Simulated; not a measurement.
# CeSi2Cr2C, r2SCAN +U: a self-consistent calculation at fixed positions

Program: an electronic-structure code (development build), plane waves with its own PAW datasets. The cell matches entry 1522008 of the Crystallography Open Database, at 1.005 times its volume per atom.

## Input

Lengths are in Å, energies in eV and positions fractional. Keys for the starting density, mixing and convergence are left out.

```yaml
crystal:
  lattice:
    - [4.02085202, 0.0, 0.0]
    - [0.0, 4.02085202, 0.0]
    - [0.0, 0.0, 5.29602508]
  atoms:
    - { symbol: Ce, position: [0.0, 0.0, 0.0] }
    - { symbol: Si, position: [0.5, 0.5, 0.224] }
    - { symbol: Si, position: [0.5, 0.5, 0.776] }
    - { symbol: Cr, position: [0.0, 0.5, 0.5] }
    - { symbol: Cr, position: [0.5, 0.0, 0.5] }
    - { symbol: C, position: [0.0, 0.0, 0.5] }
kpoints:
  mp_grid: { grid: [5, 5, 4], shift: [0.5, 0.5, 0.5] }
magnetization:
  spin_polarized: true
scf:
  occupations: { method: fermi_dirac }
hamiltonian:
  pseudopotentials: { kind: paw }
  xc: r2scan
  hubbard:
    projectors: atomic
    sites:
      - { species: Ce, l: f, u: 7.15, j: 0.78 }
      - { species: Cr, l: d, u: 2.62, j: 0.84 }
basis:
  ecutwfc: 500
```

## Result

- Free energy: -14883.5058 eV per cell, -2480.5843 eV per atom (its zero depends on the PAW datasets)
- Energy extrapolated to zero smearing: -14883.4683 eV per cell
- Valence electrons: 52
- k-points at the start of the run: 50 (the crystal's symmetry wasn't imposed)
- Spin: collinear
- Total spin moment of the cell: about -3.2 μB

Electrons near each atom are the smooth valence density's integral over a sphere (radii in Å: Ce 1.40, Si 1.40, Cr 1.40, C 1.06). The spheres may overlap, only waves up to 11 Å⁻¹ are summed, and the values aren't ionic charges. The spin moments are the program's own, from other spheres that don't overlap.

| Atom | Electrons | Spin moment, μB |
|---|---|---|
| Ce 1 | 9.43 | -0.95 |
| Si 2 | 3.73 | 0.09 |
| Si 3 | 3.73 | 0.09 |
| Cr 4 | 14.00 | -2.11 |
| Cr 5 | 14.01 | -0.14 |
| C 6 | 3.93 | 0.28 |

Long-wave Fourier components of the smooth valence density, as its integral over the cell times exp(-iG·r), in electrons:

| h k l | d, Å | Re | Im |
|---|---|---|---|
| 0 0 1 | 5.296 | -18.2 | 0.00 |
| 0 1 0 | 4.021 | 5.78 | 0.00 |
| 1 0 0 | 4.021 | 5.77 | 0.00 |
| 0 1 1 | 3.203 | 2.14 | 0.00 |
| 0 1 -1 | 3.203 | 2.14 | 0.00 |
| 1 0 1 | 3.203 | 2.11 | 0.00 |
| 1 0 -1 | 3.203 | 2.11 | 0.00 |
| 1 1 0 | 2.843 | -9.96 | 0.00 |
| 1 -1 0 | 2.843 | -9.96 | 0.00 |
| 0 0 2 | 2.648 | 21.4 | 0.00 |
| 1 1 1 | 2.505 | 17.9 | 0.00 |
| 1 1 -1 | 2.505 | 17.9 | 0.00 |
| 1 -1 1 | 2.505 | 17.9 | 0.00 |
| 1 -1 -1 | 2.505 | 17.9 | 0.00 |

This state isn't known to be the ground state. An open f shell has many self-consistent states, and a run often ends in a higher one.
